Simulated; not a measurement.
# Yb2Se2, PBE +U: a self-consistent calculation at fixed positions

Program: an electronic-structure code (development build), plane waves with its own PAW datasets. The cell matches entry 1539487 of the Crystallography Open Database, at 1.050 times its volume per atom.

## Input

Lengths are in Å, energies in eV and positions fractional. Keys for the starting density, mixing and convergence are left out.

```yaml
crystal:
  lattice:
    - [0.0, 6.02834351, 6.02834351]
    - [3.01417175, 0.0, 3.01417175]
    - [3.01417175, 3.01417175, 0.0]
  atoms:
    - { symbol: Yb, position: [0.25, 0.5, 0.5] }
    - { symbol: Yb, position: [0.75, 0.5, 0.5] }
    - { symbol: Se, position: [0.0, 0.0, 0.0] }
    - { symbol: Se, position: [0.5, 0.0, 0.0] }
kpoints:
  mp_grid: { grid: [3, 5, 5], shift: [0.0, 0.0, 0.0] }
magnetization:
  spin_polarized: true
scf:
  occupations: { method: gaussian, width: 0.1772 }
hamiltonian:
  pseudopotentials: { kind: paw }
  xc: pbe
  hubbard:
    projectors: all-electron-ortho-atomic
    sites: [{ species: Yb, l: f, u_eff: 3.17 }]
basis:
  ecutwfc: 420
```

## Result

- Free energy: -38535.4745 eV per cell, -9633.8686 eV per atom (its zero depends on the PAW datasets)
- Energy extrapolated to zero smearing: -38535.4744 eV per cell
- Valence electrons: 80
- k-points at the start of the run: 24
- Spin: collinear, with every site's spin moment under 0.01 μB

Electrons near each atom are the smooth valence density's integral over a sphere (radii in Å: Yb 1.40, Se 1.40). The spheres may overlap, only waves up to 11 Å⁻¹ are summed, and the values aren't ionic charges.

| Atom | Electrons |
|---|---|
| Yb 1 | 22.05 |
| Yb 2 | 22.05 |
| Se 3 | 15.12 |
| Se 4 | 15.12 |

Long-wave Fourier components of the smooth valence density, as its integral over the cell times exp(-iG·r), in electrons:

| h k l | d, Å | Re | Im |
|---|---|---|---|
| 2 0 0 | 3.481 | -11.8 | 0.00 |
| 0 1 0 | 3.481 | -11.8 | 0.00 |
| 0 0 1 | 3.481 | -11.8 | 0.00 |
| 2 1 1 | 3.481 | -11.8 | 0.00 |
| 0 1 1 | 3.014 | 55.1 | 0.00 |
| 2 0 1 | 3.014 | 55.1 | 0.00 |
| 2 1 0 | 3.014 | 55.1 | 0.00 |
| 2 -1 0 | 2.131 | 42.1 | 0.00 |
| 4 1 1 | 2.131 | 42.1 | 0.00 |
| 2 0 -1 | 2.131 | 42.1 | 0.00 |
| 0 1 -1 | 2.131 | 42.1 | 0.00 |
| 2 1 2 | 2.131 | 42.1 | 0.00 |
| 2 2 1 | 2.131 | 42.1 | 0.00 |
| 2 -1 -1 | 1.818 | -7.58 | 0.00 |

This state isn't known to be the ground state.
